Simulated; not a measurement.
# O4Rb2Cu2, r2SCAN: a self-consistent calculation at fixed positions

Program: an electronic-structure code (development build), plane waves with its own PAW datasets. The cell is a known structure type with other elements put in, at an estimated volume. It was generated, and needn't be a real material.

## Input

Lengths are in Å, energies in eV and positions fractional. Keys for the starting density, mixing and convergence are left out.

```yaml
crystal:
  lattice:
    - [2.9621524, 4.74667539, 0.0]
    - [2.9621524, -4.74667539, 0.0]
    - [0.0, 0.0, -4.91195647]
  atoms:
    - { symbol: O, position: [0.33, 0.17, 0.75] }
    - { symbol: O, position: [0.67, 0.83, 0.25] }
    - { symbol: O, position: [0.17, 0.33, 0.25] }
    - { symbol: O, position: [0.83, 0.67, 0.75] }
    - { symbol: Rb, position: [0.345, 0.655, 0.75] }
    - { symbol: Rb, position: [0.655, 0.345, 0.25] }
    - { symbol: Cu, position: [0.0, 0.0, 0.0] }
    - { symbol: Cu, position: [0.0, 0.0, 0.5] }
kpoints:
  mp_grid: { grid: [4, 4, 4], shift: [0.5, 0.5, 0.0] }
magnetization:
  spin_polarized: false
scf:
  occupations: { method: fermi_dirac, width: 0.078 }
  lower_state_search: "off"
hamiltonian:
  pseudopotentials: { kind: paw }
  xc: r2scan
basis:
  ecutwfc: 500
```

## Result

- Free energy: -22087.9468 eV per cell, -2760.9933 eV per atom (its zero depends on the PAW datasets)
- Energy extrapolated to zero smearing: -22087.9388 eV per cell
- Valence electrons: 80
- k-points at the start of the run: 18
- Spin: not polarised

Electrons near each atom are the smooth valence density's integral over a sphere (radii in Å: O 0.95, Rb 1.40, Cu 1.40). The spheres may overlap, only waves up to 11 Å⁻¹ are summed, and the values aren't ionic charges.

| Atom | Electrons |
|---|---|
| O 1 | 5.48 |
| O 2 | 5.48 |
| O 3 | 5.48 |
| O 4 | 5.48 |
| Rb 5 | 7.50 |
| Rb 6 | 7.50 |
| Cu 7 | 18.62 |
| Cu 8 | 18.62 |

Long-wave Fourier components of the smooth valence density, as its integral over the cell times exp(-iG·r), in electrons:

| h k l | d, Å | Re | Im |
|---|---|---|---|
| 0 1 0 | 5.026 | 26.4 | 0.00 |
| 1 0 0 | 5.026 | 26.4 | 0.00 |
| 1 -1 0 | 4.747 | 40.4 | 0.00 |
| 0 1 1 | 3.513 | -8.43 | 0.00 |
| 0 1 -1 | 3.513 | 8.43 | 0.00 |
| 1 0 1 | 3.513 | 8.43 | 0.00 |
| 1 0 -1 | 3.513 | -8.43 | 0.00 |
| 1 -1 1 | 3.413 | 7.26 | 0.00 |
| 1 -1 -1 | 3.413 | -7.26 | 0.00 |
| 1 1 0 | 2.962 | 19.1 | 0.00 |
| 1 -2 0 | 2.791 | 35.2 | 0.00 |
| 2 -1 0 | 2.791 | 35.2 | 0.00 |
| 0 2 0 | 2.513 | 15.8 | 0.00 |
| 2 0 0 | 2.513 | 15.8 | 0.00 |

This state isn't known to be the ground state.
